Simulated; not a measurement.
# F6AgSb, a composed functional: a self-consistent calculation at fixed positions

Program: an electronic-structure code (development build), plane waves with its own PAW datasets. The cell is a known structure type with other elements put in, at an estimated volume. It was generated, and needn't be a real material.

## Input

Lengths are in Å, energies in eV and positions fractional. Keys for the starting density, mixing and convergence are left out.

```yaml
crystal:
  lattice:
    - [5.301562, 0.0, 0.0]
    - [-2.576464, 4.690436, 0.0]
    - [0.0701, -2.797226, 5.009039]
  atoms:
    - { symbol: F, position: [0.2508, 0.8537, 0.7367] }
    - { symbol: F, position: [0.7492, 0.1463, 0.2633] }
    - { symbol: F, position: [0.5758, 0.4399, 0.7232] }
    - { symbol: F, position: [0.4242, 0.5601, 0.2768] }
    - { symbol: F, position: [0.8644, 0.1243, 0.7376] }
    - { symbol: F, position: [0.1356, 0.8757, 0.2624] }
    - { symbol: Ag, position: [0.0, 0.0, 0.0] }
    - { symbol: Sb, position: [0.5, 0.0, 0.5] }
kpoints:
  mp_grid: { grid: [3, 3, 2], shift: [0, 0, 0] }
magnetization:
  spin_polarized: false
scf:
  occupations: { method: cold, width: 0.2765 }
hamiltonian:
  pseudopotentials: { kind: paw }
  xc: { preset: r2scan0, exx: 0.205 }
basis:
  ecutwfc: 500
```

## Result

The hybrid ran on the mesh above. Its free energy and density were then corrected to a 4×5×4 mesh, by adding the change that an r2SCAN run showed between the two meshes.

- Free energy: -18957.8711 eV per cell, -2369.7339 eV per atom (its zero depends on the PAW datasets)
- Valence electrons: 76
- k-points at the start of the run: 10
- Spin: not polarised

Electrons near each atom are the smooth valence density's integral over a sphere (radii in Å: F 0.96, Ag 1.40, Sb 1.40). The spheres may overlap, only waves up to 11 Å⁻¹ are summed, and the values aren't ionic charges.

| Atom | Electrons |
|---|---|
| F 1 | 6.74 |
| F 2 | 6.74 |
| F 3 | 6.73 |
| F 4 | 6.73 |
| F 5 | 6.75 |
| F 6 | 6.75 |
| Ag 7 | 18.08 |
| Sb 8 | 13.38 |

Long-wave Fourier components of the smooth valence density, as the integral over the cell of the density times exp(-iG·r), in electrons:

| h k l | d, Å | Re | Im |
|---|---|---|---|
| 0 0 1 | 5.009 | 0.36 | 0.00 |
| 1 0 0 | 4.501 | 1.63 | 0.00 |
| 1 -1 0 | 4.399 | 2.05 | 0.00 |
| 0 1 -1 | 4.388 | 1.79 | 0.00 |
| 0 1 0 | 4.095 | 30.2 | 0.00 |
| 1 -1 1 | 3.892 | 28.6 | 0.00 |
| 1 0 -1 | 3.858 | 28.4 | 0.00 |
| 1 0 1 | 2.998 | 20.1 | 0.00 |
| 1 -1 -1 | 2.923 | 16.7 | 0.00 |
| 0 1 -2 | 2.840 | 17.0 | 0.00 |
| 1 1 -1 | 2.706 | 10.0 | 0.00 |
| 1 -2 1 | 2.672 | 2.52 | 0.00 |
| 2 -1 0 | 2.650 | 2.88 | 0.00 |
| 0 1 1 | 2.608 | 6.99 | 0.00 |

This state isn't known to be the ground state.
